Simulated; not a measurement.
# TiK2Cl6, r2SCAN: a self-consistent calculation at fixed positions

Program: an electronic-structure code (development build), plane waves with its own PAW datasets. The cell is a known structure type with other elements put in, at an estimated volume. It was generated, and needn't be a real material.

## Input

Lengths are in Å, energies in eV and positions fractional. Keys for the starting density, mixing and convergence are left out.

```yaml
crystal:
  lattice:
    - [0.0, 4.85632, 4.85632]
    - [4.85632, 0.0, 4.85632]
    - [4.85632, 4.85632, 0.0]
  atoms:
    - { symbol: Ti, position: [0.0, 0.0, 0.0] }
    - { symbol: K, position: [0.25, 0.25, 0.25] }
    - { symbol: K, position: [0.75, 0.75, 0.75] }
    - { symbol: Cl, position: [0.765, 0.235, 0.235] }
    - { symbol: Cl, position: [0.235, 0.765, 0.235] }
    - { symbol: Cl, position: [0.235, 0.765, 0.765] }
    - { symbol: Cl, position: [0.765, 0.235, 0.765] }
    - { symbol: Cl, position: [0.235, 0.235, 0.765] }
    - { symbol: Cl, position: [0.765, 0.765, 0.235] }
kpoints:
  mp_grid: { grid: [3, 3, 3], shift: [0.0, 0.0, 0.0] }
magnetization:
  spin_polarized: false
scf:
  occupations: { method: fermi_dirac }
  lower_state_search: "off"
hamiltonian:
  pseudopotentials: { kind: paw }
  xc: r2scan
basis:
  ecutwfc: 500
```

## Result

- Free energy: -12109.0123 eV per cell, -1345.4458 eV per atom (its zero depends on the PAW datasets)
- Energy extrapolated to zero smearing: -12109.0123 eV per cell
- Valence electrons: 72
- k-points at the start of the run: 4
- Spin: not polarised

Electrons near each atom are the smooth valence density's integral over a sphere (radii in Å: Ti 1.40, K 1.40, Cl 1.28). The spheres may overlap, only waves up to 11 Å⁻¹ are summed, and the values aren't ionic charges.

| Atom | Electrons |
|---|---|
| Ti 1 | 11.33 |
| K 2 | 7.79 |
| K 3 | 7.79 |
| Cl 4 | 6.28 |
| Cl 5 | 6.28 |
| Cl 6 | 6.28 |
| Cl 7 | 6.28 |
| Cl 8 | 6.28 |
| Cl 9 | 6.28 |

Long-wave Fourier components of the smooth valence density, as its integral over the cell times exp(-iG·r), in electrons:

| h k l | d, Å | Re | Im |
|---|---|---|---|
| 0 0 1 | 5.608 | 13.2 | 0.00 |
| 0 1 0 | 5.608 | 13.2 | 0.00 |
| 1 0 0 | 5.608 | 13.2 | 0.00 |
| 1 1 1 | 5.608 | 13.2 | 0.00 |
| 0 1 1 | 4.856 | 6.81 | 0.00 |
| 1 0 1 | 4.856 | 6.81 | 0.00 |
| 1 1 0 | 4.856 | 6.81 | 0.00 |
| 0 1 -1 | 3.434 | 11.0 | 0.00 |
| 1 0 -1 | 3.434 | 11.0 | 0.00 |
| 1 1 2 | 3.434 | 11.0 | 0.00 |
| 1 2 1 | 3.434 | 11.0 | 0.00 |
| 1 -1 0 | 3.434 | 11.0 | 0.00 |
| 2 1 1 | 3.434 | 11.0 | 0.00 |
| 0 1 2 | 2.929 | 6.33 | 0.00 |

This state isn't known to be the ground state.
